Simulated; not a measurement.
# SnCs2F6, r2SCAN with spin-orbit coupling: a self-consistent calculation at fixed positions

Program: an electronic-structure code (development build), plane waves with its own PAW datasets. The cell is a known structure type with other elements put in, then strained and with its atoms displaced. It was generated, and needn't be a real material.

## Input

Lengths are in Å, energies in eV and positions fractional. Keys for the starting density, mixing and convergence are left out.

```yaml
crystal:
  lattice:
    - [0.0036, 4.489625, 4.48051]
    - [4.532526, 0.009253, 4.474857]
    - [4.548011, 4.499457, -0.006232]
  atoms:
    - { symbol: Sn, position: [0.00176, 0.012888, 0.993664] }
    - { symbol: Cs, position: [0.24627, 0.243409, 0.252505] }
    - { symbol: Cs, position: [0.748663, 0.760421, 0.744538] }
    - { symbol: F, position: [0.787581, 0.195315, 0.222545] }
    - { symbol: F, position: [0.187453, 0.814773, 0.179303] }
    - { symbol: F, position: [0.229427, 0.788547, 0.799114] }
    - { symbol: F, position: [0.803143, 0.183737, 0.813803] }
    - { symbol: F, position: [0.185161, 0.213046, 0.794863] }
    - { symbol: F, position: [0.820478, 0.797435, 0.20333] }
kpoints:
  mp_grid: { grid: [4, 4, 4], shift: [0.5, 0.0, 0.5] }
magnetization:
  noncollinear: true
  spin_orbit: true
scf:
  occupations: { method: fermi_dirac }
hamiltonian:
  pseudopotentials: { kind: paw_fr }
  xc: r2scan
basis:
  ecutwfc: 500
```

## Result

- Free energy: -22237.5677 eV per cell, -2470.8409 eV per atom (its zero depends on the PAW datasets)
- Energy extrapolated to zero smearing: -22237.5677 eV per cell
- Valence electrons: 74
- k-points at the start of the run: 32
- Spin: spinor wavefunctions, with every site's spin moment under 0.01 μB

Electrons near each atom are the smooth valence density's integral over a sphere (radii in Å: Sn 1.40, Cs 1.40, F 0.96). The spheres may overlap, only waves up to 11 Å⁻¹ are summed, and the values aren't ionic charges.

| Atom | Electrons |
|---|---|
| Sn 1 | 15.76 |
| Cs 2 | 6.69 |
| Cs 3 | 6.69 |
| F 4 | 6.83 |
| F 5 | 6.99 |
| F 6 | 6.82 |
| F 7 | 6.94 |
| F 8 | 6.93 |
| F 9 | 6.89 |

Long-wave Fourier components of the smooth valence density, as its integral over the cell times exp(-iG·r), in electrons:

| h k l | d, Å | Re | Im |
|---|---|---|---|
| 0 0 1 | 5.212 | 22.9 | 0.33 |
| 1 1 1 | 5.202 | 25.0 | -0.83 |
| 1 0 0 | 5.197 | 23.5 | -0.20 |
| 0 1 0 | 5.188 | 24.1 | -0.72 |
| 0 1 1 | 4.538 | 14.3 | -0.21 |
| 1 0 1 | 4.490 | 16.2 | -2.15 |
| 1 1 0 | 4.481 | 15.5 | -0.07 |
| 1 1 2 | 3.199 | 9.19 | 0.29 |
| 1 0 -1 | 3.193 | 7.48 | -0.24 |
| 1 -1 0 | 3.185 | 8.13 | 1.80 |
| 1 2 1 | 3.184 | 8.35 | 0.47 |
| 0 1 -1 | 3.172 | 8.95 | 0.72 |
| 2 1 1 | 3.171 | 10.1 | -1.98 |
| 0 1 2 | 2.736 | 7.77 | 0.75 |

This state isn't known to be the ground state.
